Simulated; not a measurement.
# BPt3La, r2SCAN: a self-consistent calculation at fixed positions

Program: an electronic-structure code (development build), plane waves with its own PAW datasets. The cell is a known structure type with other elements put in, then strained and with its atoms displaced. It was generated, and needn't be a real material.

## Input

Lengths are in Å, energies in eV and positions fractional. Keys for the starting density, mixing and convergence are left out.

```yaml
crystal:
  lattice:
    - [4.231931, 0.040266, -0.114132]
    - [0.040266, 4.333757, -0.047044]
    - [-0.114132, -0.047044, 4.315283]
  atoms:
    - { symbol: B, position: [0.49287, 0.516821, 0.502691] }
    - { symbol: Pt, position: [0.987406, 0.505995, 0.502117] }
    - { symbol: Pt, position: [0.501837, 0.000254, 0.51138] }
    - { symbol: Pt, position: [0.507453, 0.483354, 0.020841] }
    - { symbol: La, position: [0.003911, 0.039173, 0.025039] }
kpoints:
  mp_grid: { grid: [4, 4, 4], shift: [0.0, 0.0, 0.0] }
magnetization:
  spin_polarized: false
scf:
  occupations: { method: fermi_dirac }
  lower_state_search: "off"
hamiltonian:
  pseudopotentials: { kind: paw }
  xc: r2scan
basis:
  ecutwfc: 500
```

## Result

- Free energy: -44034.7647 eV per cell, -8806.9529 eV per atom (its zero depends on the PAW datasets)
- Energy extrapolated to zero smearing: -44034.7083 eV per cell
- Valence electrons: 68
- k-points at the start of the run: 36
- Spin: not polarised

Electrons near each atom are the smooth valence density's integral over a sphere (radii in Å: B 1.15, Pt 1.40, La 1.40). The spheres may overlap, only waves up to 11 Å⁻¹ are summed, and the values aren't ionic charges.

| Atom | Electrons |
|---|---|
| B 1 | 3.38 |
| Pt 2 | 17.30 |
| Pt 3 | 17.26 |
| Pt 4 | 17.29 |
| La 5 | 8.39 |

Long-wave Fourier components of the smooth valence density, as the integral over the cell of the density times exp(-iG·r), in electrons:

| h k l | d, Å | Re | Im |
|---|---|---|---|
| 0 1 0 | 4.332 | -9.60 | -2.35 |
| 0 0 1 | 4.310 | -9.67 | -1.64 |
| 1 0 0 | 4.227 | -9.50 | 1.66 |
| 1 0 -1 | 3.101 | -5.58 | -0.65 |
| 0 1 -1 | 3.088 | -5.32 | -4.23 |
| 1 1 0 | 3.053 | -5.77 | -0.89 |
| 0 1 1 | 3.024 | -5.97 | -1.26 |
| 1 -1 0 | 2.999 | -5.79 | -1.70 |
| 1 0 1 | 2.941 | -5.53 | -0.35 |
| 1 1 -1 | 2.556 | 29.2 | 2.53 |
| 1 -1 -1 | 2.489 | 28.1 | 2.35 |
| 1 -1 1 | 2.435 | 27.2 | -2.22 |
| 1 1 1 | 2.431 | 27.3 | -2.08 |
| 0 2 0 | 2.166 | 23.9 | -0.06 |

This state isn't known to be the ground state.
